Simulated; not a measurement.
# La2Ni2O6, r2SCAN: a self-consistent calculation at fixed positions

Program: an electronic-structure code (development build), plane waves with its own PAW datasets. The cell matches entry 1000308 of the Crystallography Open Database, at 1.044 times its volume per atom.

## Input

Lengths are in Å, energies in eV and positions fractional. Keys for the starting density, mixing and convergence are left out.

```yaml
crystal:
  lattice:
    - [2.7662258, 1.59708137, 4.43035397]
    - [-2.7662258, 1.59708137, 4.43035397]
    - [0.0, -3.19416274, 4.43035397]
  atoms:
    - { symbol: La, position: [0.25, 0.25, 0.25], spin: 0.6 }
    - { symbol: La, position: [0.75, 0.75, 0.75], spin: 0.6 }
    - { symbol: Ni, position: [0.0, 0.0, 0.0], spin: 4.0 }
    - { symbol: Ni, position: [0.5, 0.5, 0.5], spin: -4.0 }
    - { symbol: O, position: [0.7968, 0.7032, 0.25], spin: 0.6 }
    - { symbol: O, position: [0.25, 0.7968, 0.7032], spin: 0.6 }
    - { symbol: O, position: [0.7032, 0.25, 0.7968], spin: 0.6 }
    - { symbol: O, position: [0.2032, 0.2968, 0.75], spin: 0.6 }
    - { symbol: O, position: [0.75, 0.2032, 0.2968], spin: 0.6 }
    - { symbol: O, position: [0.2968, 0.75, 0.2032], spin: 0.6 }
kpoints:
  mp_grid: { grid: [4, 4, 4], shift: [0.0, 0.0, 0.0] }
magnetization:
  spin_polarized: true
scf:
  occupations: { method: methfessel_paxton, width: 0.269 }
  lower_state_search: "off"
hamiltonian:
  pseudopotentials: { kind: paw }
  xc: r2scan
basis:
  ecutwfc: 500
```

## Result

- Free energy: -27640.5517 eV per cell, -2764.0552 eV per atom (its zero depends on the PAW datasets)
- Valence electrons: 94
- Spin: collinear
- Total spin moment of the cell: about 2.0 μB

Electrons near each atom are the smooth valence density's integral over a sphere (radii in Å: La 1.40, Ni 1.38, O 0.95). The spheres may overlap, only waves up to 11 Å⁻¹ are summed, and the values aren't ionic charges. The spin moments are the program's own, from other spheres that don't overlap.

| Atom | Electrons | Spin moment, μB |
|---|---|---|
| La 1 | 8.07 | 0.00 |
| La 2 | 8.07 | 0.00 |
| Ni 3 | 18.31 | 1.02 |
| Ni 4 | 18.31 | 1.02 |
| O 5 | 5.70 | -0.02 |
| O 6 | 5.70 | -0.02 |
| O 7 | 5.70 | -0.02 |
| O 8 | 5.70 | -0.02 |
| O 9 | 5.70 | -0.02 |
| O 10 | 5.70 | -0.02 |

Long-wave Fourier components of the smooth valence density, as its integral over the cell times exp(-iG·r), in electrons:

| h k l | d, Å | Re | Im |
|---|---|---|---|
| 0 1 1 | 3.886 | 27.6 | 0.00 |
| 1 0 1 | 3.886 | 27.6 | 0.00 |
| 1 1 0 | 3.886 | 27.6 | 0.00 |
| 0 1 -1 | 2.766 | 23.3 | 0.00 |
| 1 0 -1 | 2.766 | 23.3 | 0.00 |
| 1 -1 0 | 2.766 | 23.3 | 0.00 |
| 1 1 2 | 2.730 | 24.5 | 0.00 |
| 1 2 1 | 2.730 | 24.5 | 0.00 |
| 2 1 1 | 2.730 | 24.5 | 0.00 |
| 0 1 2 | 2.346 | 8.42 | 0.00 |
| 0 2 1 | 2.346 | -8.42 | 0.00 |
| 1 0 2 | 2.346 | -8.42 | 0.00 |
| 1 2 0 | 2.346 | 8.42 | 0.00 |
| 2 0 1 | 2.346 | 8.42 | 0.00 |

This state isn't known to be the ground state.
